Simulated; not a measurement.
# O4, PBE: a self-consistent calculation at fixed positions

Program: an electronic-structure code (development build), plane waves with its own PAW datasets. The cell is disordered. It was generated, and needn't be a real material.

## Input

Lengths are in Å, energies in eV and positions fractional. Keys for the starting density, mixing and convergence are left out.

```yaml
crystal:
  lattice:
    - [3.565114, 0.694798, 0.440407]
    - [0.377535, 2.825491, 0.235996]
    - [0.51789, -0.183108, 3.559621]
  atoms:
    - { symbol: O, position: [0.302837, 0.806019, 0.671425] }
    - { symbol: O, position: [0.773215, 0.086071, 0.449383] }
    - { symbol: O, position: [0.342203, 0.256473, 0.087084] }
    - { symbol: O, position: [0.826259, 0.534129, 0.858367] }
kpoints:
  mp_grid: { grid: [5, 7, 5], shift: [0.5, 0.0, 0.5] }
magnetization:
  spin_polarized: false
scf:
  occupations: { method: fermi_dirac }
  lower_state_search: "off"
hamiltonian:
  pseudopotentials: { kind: paw }
  xc: pbe
basis:
  ecutwfc: 420
```

## Result

- Free energy: -2249.6622 eV per cell, -562.4155 eV per atom (its zero depends on the PAW datasets)
- Energy extrapolated to zero smearing: -2249.5816 eV per cell
- Valence electrons: 24
- k-points at the start of the run: 88
- Spin: not polarised

Electrons near each atom are the smooth valence density's integral over a sphere (radii in Å: O 0.95). The spheres may overlap, only waves up to 11 Å⁻¹ are summed, and the values aren't ionic charges.

| Atom | Electrons |
|---|---|
| O 1 | 5.11 |
| O 2 | 5.11 |
| O 3 | 5.11 |
| O 4 | 5.11 |

Long-wave Fourier components of the smooth valence density, as its integral over the cell times exp(-iG·r), in electrons:

| h k l | d, Å | Re | Im |
|---|---|---|---|
| 0 0 1 | 3.486 | 0.27 | 3.71 |
| 1 0 0 | 3.352 | -1.19 | 0.42 |
| 1 0 1 | 2.784 | -0.59 | -1.36 |
| 0 1 0 | 2.702 | 0.72 | -1.42 |
| 1 1 0 | 2.545 | -0.16 | -0.17 |
| 1 1 1 | 2.227 | -1.20 | -0.04 |
| 0 1 -1 | 2.172 | 0.14 | 0.09 |
| 1 0 -1 | 2.164 | -0.56 | -2.97 |
| 0 1 1 | 2.102 | -9.86 | -4.12 |
| 1 1 -1 | 1.919 | -10.1 | -2.23 |
| 1 -1 0 | 1.833 | -1.96 | -1.43 |
| 0 0 2 | 1.743 | 1.17 | -0.35 |
| 1 -1 1 | 1.740 | 5.06 | -7.65 |
| 1 0 2 | 1.731 | -6.96 | 4.67 |

This state isn't known to be the ground state.
